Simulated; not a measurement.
# Gd2Ir4, PBEsol: a self-consistent calculation at fixed positions

Program: an electronic-structure code (development build), plane waves with its own PAW datasets. The cell is a slab in vacuum. It was generated, and needn't be a real material.

## Input

Lengths are in Å, energies in eV and positions fractional. Keys for the starting density, mixing and convergence are left out.

```yaml
crystal:
  lattice:
    - [5.18846, 0.0, 0.0]
    - [2.580597, 4.544874, 0.0]
    - [0.0, 0.0, 19.77840192]
  atoms:
    - { symbol: Gd, position: [0.064772, 0.07268, 0.42976172] }
    - { symbol: Gd, position: [0.389961, 0.377624, 0.48620573] }
    - { symbol: Ir, position: [0.914858, 0.874241, 0.56679478] }
    - { symbol: Ir, position: [0.364285, 0.871553, 0.57023828] }
    - { symbol: Ir, position: [0.735576, 0.719503, 0.46135357] }
    - { symbol: Ir, position: [0.874068, 0.387415, 0.55996743] }
kpoints:
  mp_grid: { grid: [4, 4, 1], shift: [0.0, 0.5, 0.0] }
magnetization:
  spin_polarized: false
scf:
  occupations: { method: methfessel_paxton, width: 0.0146 }
  lower_state_search: "off"
hamiltonian:
  pseudopotentials: { kind: paw }
  xc: pbesol
efield:
  axis: 3
  dipole_correction: true
basis:
  ecutwfc: 420
```

## Result

- Free energy: -65634.2649 eV per cell, -10939.0441 eV per atom (its zero depends on the PAW datasets)
- Energy extrapolated to zero smearing: -65634.2646 eV per cell
- Valence electrons: 104
- k-points at the start of the run: 8
- Spin: not polarised

Electrons near each atom are the smooth valence density's integral over a sphere (radii in Å: Gd 1.40, Ir 1.40). The spheres may overlap, only waves up to 11 Å⁻¹ are summed, and the values aren't ionic charges.

| Atom | Electrons |
|---|---|
| Gd 1 | 15.94 |
| Gd 2 | 16.00 |
| Ir 3 | 16.14 |
| Ir 4 | 16.07 |
| Ir 5 | 16.04 |
| Ir 6 | 16.12 |

Long-wave Fourier components of the smooth valence density, as its integral over the cell times exp(-iG·r), in electrons:

| h k l | d, Å | Re | Im |
|---|---|---|---|
| 0 0 1 | 19.778 | -96.0 | 7.10 |
| 0 0 2 | 9.889 | 74.4 | -12.0 |
| 0 0 3 | 6.593 | -45.2 | 13.2 |
| 0 0 4 | 4.945 | 15.5 | -10.5 |
| 0 1 0 | 4.545 | 8.21 | 7.86 |
| 1 0 0 | 4.512 | 12.7 | 5.28 |
| 1 1 0 | 4.500 | 0.99 | -13.9 |
| 0 1 1 | 4.429 | -11.0 | -6.58 |
| 0 1 -1 | 4.429 | -1.32 | -7.08 |
| 1 0 1 | 4.399 | -12.4 | -4.85 |
| 1 0 -1 | 4.399 | -8.99 | -5.25 |
| 1 1 1 | 4.388 | 0.83 | 12.4 |
| 1 1 -1 | 4.388 | -1.32 | 11.0 |
| 0 1 2 | 4.130 | 8.75 | 3.58 |

This state isn't known to be the ground state.
